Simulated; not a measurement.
# CsZn4As3, HSE06: a self-consistent calculation at fixed positions

Program: an electronic-structure code (development build), plane waves with its own PAW datasets. The cell matches entry 4326066 of the Crystallography Open Database, at 1.035 times its volume per atom.

## Input

Lengths are in Å, energies in eV and positions fractional. Keys for the starting density, mixing and convergence are left out.

```yaml
crystal:
  lattice:
    - [4.22722, 0.0, 0.0]
    - [0.0, 4.22722, 0.0]
    - [0.0, 0.0, 10.69323]
  atoms:
    - { symbol: Cs, position: [0.0, 0.0, 0.5] }
    - { symbol: Zn, position: [0.0, 0.5, 0.15487] }
    - { symbol: Zn, position: [0.5, 0.0, 0.15487] }
    - { symbol: Zn, position: [0.0, 0.5, 0.84513] }
    - { symbol: Zn, position: [0.5, 0.0, 0.84513] }
    - { symbol: As, position: [0.5, 0.5, 0.28373] }
    - { symbol: As, position: [0.5, 0.5, 0.71627] }
    - { symbol: As, position: [0.0, 0.0, 0.0] }
kpoints:
  mp_grid: { grid: [3, 3, 1], shift: [0, 0, 0] }
magnetization:
  spin_polarized: false
scf:
  occupations: { method: fermi_dirac }
hamiltonian:
  pseudopotentials: { kind: paw }
  xc: hse06
basis:
  ecutwfc: 420
```

## Result

The hybrid ran on the mesh above. Its free energy and density were then corrected to a 4×4×2 mesh, by adding the change that a PBE run showed between the two meshes.

- Free energy: -33526.5903 eV per cell, -4190.8238 eV per atom (its zero depends on the PAW datasets)
- Valence electrons: 102
- k-points at the start of the run: 3
- Spin: not polarised

Electrons near each atom are the smooth valence density's integral over a sphere (radii in Å: Cs 1.40, Zn 1.40, As 1.40). The spheres may overlap, only waves up to 11 Å⁻¹ are summed, and the values aren't ionic charges.

| Atom | Electrons |
|---|---|
| Cs 1 | 6.76 |
| Zn 2 | 11.18 |
| Zn 3 | 11.18 |
| Zn 4 | 11.18 |
| Zn 5 | 11.18 |
| As 6 | 14.18 |
| As 7 | 14.18 |
| As 8 | 14.24 |

Long-wave Fourier components of the smooth valence density, as its integral over the cell times exp(-iG·r), in electrons:

| h k l | d, Å | Re | Im |
|---|---|---|---|
| 0 0 1 | 10.693 | 26.3 | 0.00 |
| 0 0 2 | 5.347 | -20.2 | 0.00 |
| 0 1 0 | 4.227 | -7.32 | 0.00 |
| 1 0 0 | 4.227 | -7.32 | 0.00 |
| 0 1 1 | 3.931 | 12.1 | 0.00 |
| 0 1 -1 | 3.931 | 12.1 | 0.00 |
| 1 0 1 | 3.931 | 12.1 | 0.00 |
| 1 0 -1 | 3.931 | 12.1 | 0.00 |
| 0 0 3 | 3.564 | -15.2 | 0.00 |
| 0 1 2 | 3.316 | 33.9 | 0.00 |
| 0 1 -2 | 3.316 | 33.9 | 0.00 |
| 1 0 2 | 3.316 | 33.9 | 0.00 |
| 1 0 -2 | 3.316 | 33.9 | 0.00 |
| 1 1 0 | 2.989 | -0.39 | 0.00 |

This state isn't known to be the ground state.
